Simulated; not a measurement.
# Ag2Ga2Se4, a composed functional: a self-consistent calculation at fixed positions

Program: an electronic-structure code (development build), plane waves with its own PAW datasets. The cell is a known structure type with other elements put in, at an estimated volume. It was generated, and needn't be a real material.

## Input

Lengths are in Å, energies in eV and positions fractional. Keys for the starting density, mixing and convergence are left out.

```yaml
crystal:
  lattice:
    - [0.0, 5.921773, 0.0]
    - [5.921773, 0.0, 0.0]
    - [2.960887, 2.960887, -5.297589]
  atoms:
    - { symbol: Ag, position: [0.0, 0.0, 0.0] }
    - { symbol: Ag, position: [0.75, 0.25, 0.5] }
    - { symbol: Ga, position: [0.5, 0.5, 0.0] }
    - { symbol: Ga, position: [0.25, 0.75, 0.5] }
    - { symbol: Se, position: [0.375, 0.429, 0.75] }
    - { symbol: Se, position: [0.571, 0.125, 0.25] }
    - { symbol: Se, position: [0.875, 0.821, 0.75] }
    - { symbol: Se, position: [0.179, 0.625, 0.25] }
kpoints:
  mp_grid: { grid: [4, 4, 4], shift: [0.0, 0.0, 0.5] }
magnetization:
  spin_polarized: false
scf:
  occupations: { method: fermi_dirac }
  lower_state_search: "off"
hamiltonian:
  pseudopotentials: { kind: paw }
  xc:
    exchange: { pbe: { weight: 1.0, kappa: 0.481, mu: 0.2452 } }
    correlation: pbesol
basis:
  ecutwfc: 420
```

## Result

- Free energy: -44721.0681 eV per cell, -5590.1335 eV per atom (its zero depends on the PAW datasets)
- Energy extrapolated to zero smearing: -44721.0680 eV per cell
- Valence electrons: 128
- k-points at the start of the run: 11
- Spin: not polarised

Electrons near each atom are the smooth valence density's integral over a sphere (radii in Å: Ag 1.40, Ga 1.40, Se 1.40). The spheres may overlap, only waves up to 11 Å⁻¹ are summed, and the values aren't ionic charges.

| Atom | Electrons |
|---|---|
| Ag 1 | 18.01 |
| Ag 2 | 18.01 |
| Ga 3 | 12.50 |
| Ga 4 | 12.50 |
| Se 5 | 15.23 |
| Se 6 | 15.23 |
| Se 7 | 15.23 |
| Se 8 | 15.23 |

Long-wave Fourier components of the smooth valence density, as its integral over the cell times exp(-iG·r), in electrons:

| h k l | d, Å | Re | Im |
|---|---|---|---|
| 0 1 0 | 5.169 | -1.31 | 1.31 |
| 1 0 0 | 5.169 | -1.31 | -1.31 |
| 0 1 1 | 5.169 | -1.31 | -1.31 |
| 1 0 1 | 5.169 | -1.31 | 1.31 |
| 1 1 0 | 3.285 | 45.8 | 43.5 |
| 1 -1 1 | 3.285 | 45.8 | 43.5 |
| 1 -1 -1 | 3.285 | 45.8 | -43.5 |
| 1 1 2 | 3.285 | 45.8 | -43.5 |
| 0 1 2 | 3.033 | 8.89 | -8.89 |
| 0 1 -1 | 3.033 | 8.89 | 8.89 |
| 1 0 2 | 3.033 | 8.89 | 8.89 |
| 1 0 -1 | 3.033 | 8.89 | -8.89 |
| 0 2 1 | 2.961 | 4.62 | 0.00 |
| 2 0 1 | 2.961 | 4.62 | 0.00 |

This state isn't known to be the ground state.
